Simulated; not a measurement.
# P8Si4, PBEsol: a self-consistent calculation at fixed positions

Program: an electronic-structure code (development build), plane waves with its own PAW datasets. The cell matches entry 4344315 of the Crystallography Open Database, at 1.018 times its volume per atom.

## Input

Lengths are in Å, energies in eV and positions fractional. Keys for the starting density, mixing and convergence are left out.

```yaml
crystal:
  lattice:
    - [5.71409245, 0.0, 0.0]
    - [0.0, 5.71409245, 0.0]
    - [0.0, 0.0, 5.71409245]
  atoms:
    - { symbol: P, position: [0.39047, 0.39047, 0.39047] }
    - { symbol: P, position: [0.10953, 0.60953, 0.89047] }
    - { symbol: P, position: [0.89047, 0.10953, 0.60953] }
    - { symbol: P, position: [0.60953, 0.89047, 0.10953] }
    - { symbol: P, position: [0.60953, 0.60953, 0.60953] }
    - { symbol: P, position: [0.89047, 0.39047, 0.10953] }
    - { symbol: P, position: [0.10953, 0.89047, 0.39047] }
    - { symbol: P, position: [0.39047, 0.10953, 0.89047] }
    - { symbol: Si, position: [0.0, 0.0, 0.0] }
    - { symbol: Si, position: [0.5, 0.0, 0.5] }
    - { symbol: Si, position: [0.5, 0.5, 0.0] }
    - { symbol: Si, position: [0.0, 0.5, 0.5] }
kpoints:
  mp_grid: { grid: [3, 3, 3], shift: [0.0, 0.0, 0.0] }
magnetization:
  spin_polarized: false
scf:
  occupations: { method: fermi_dirac }
  lower_state_search: "off"
hamiltonian:
  pseudopotentials: { kind: paw }
  xc: pbesol
basis:
  ecutwfc: 420
```

## Result

- Free energy: -8408.8548 eV per cell, -700.7379 eV per atom (its zero depends on the PAW datasets)
- Energy extrapolated to zero smearing: -8408.8132 eV per cell
- Valence electrons: 56
- k-points at the start of the run: 4
- Spin: not polarised

Electrons near each atom are the smooth valence density's integral over a sphere (radii in Å: P 1.39, Si 1.40). The spheres may overlap, only waves up to 11 Å⁻¹ are summed, and the values aren't ionic charges.

| Atom | Electrons |
|---|---|
| P 1 | 4.81 |
| P 2 | 4.81 |
| P 3 | 4.81 |
| P 4 | 4.81 |
| P 5 | 4.81 |
| P 6 | 4.81 |
| P 7 | 4.81 |
| P 8 | 4.81 |
| Si 9 | 3.66 |
| Si 10 | 3.66 |
| Si 11 | 3.66 |
| Si 12 | 3.66 |

Long-wave Fourier components of the smooth valence density, as its integral over the cell times exp(-iG·r), in electrons:

| h k l | d, Å | Re | Im |
|---|---|---|---|
| 1 1 1 | 3.299 | -2.47 | 0.00 |
| 1 1 -1 | 3.299 | -2.47 | 0.00 |
| 1 -1 1 | 3.299 | -2.47 | 0.00 |
| 1 -1 -1 | 3.299 | -2.47 | 0.00 |
| 0 0 2 | 2.857 | 6.11 | 0.00 |
| 0 2 0 | 2.857 | 6.11 | 0.00 |
| 2 0 0 | 2.857 | 6.11 | 0.00 |
| 0 2 1 | 2.555 | 5.76 | 0.00 |
| 0 2 -1 | 2.555 | -5.76 | 0.00 |
| 1 0 2 | 2.555 | 5.76 | 0.00 |
| 1 0 -2 | 2.555 | -5.76 | 0.00 |
| 2 1 0 | 2.555 | 5.76 | 0.00 |
| 2 -1 0 | 2.555 | -5.76 | 0.00 |
| 1 1 2 | 2.333 | -3.21 | 0.00 |

This state isn't known to be the ground state.
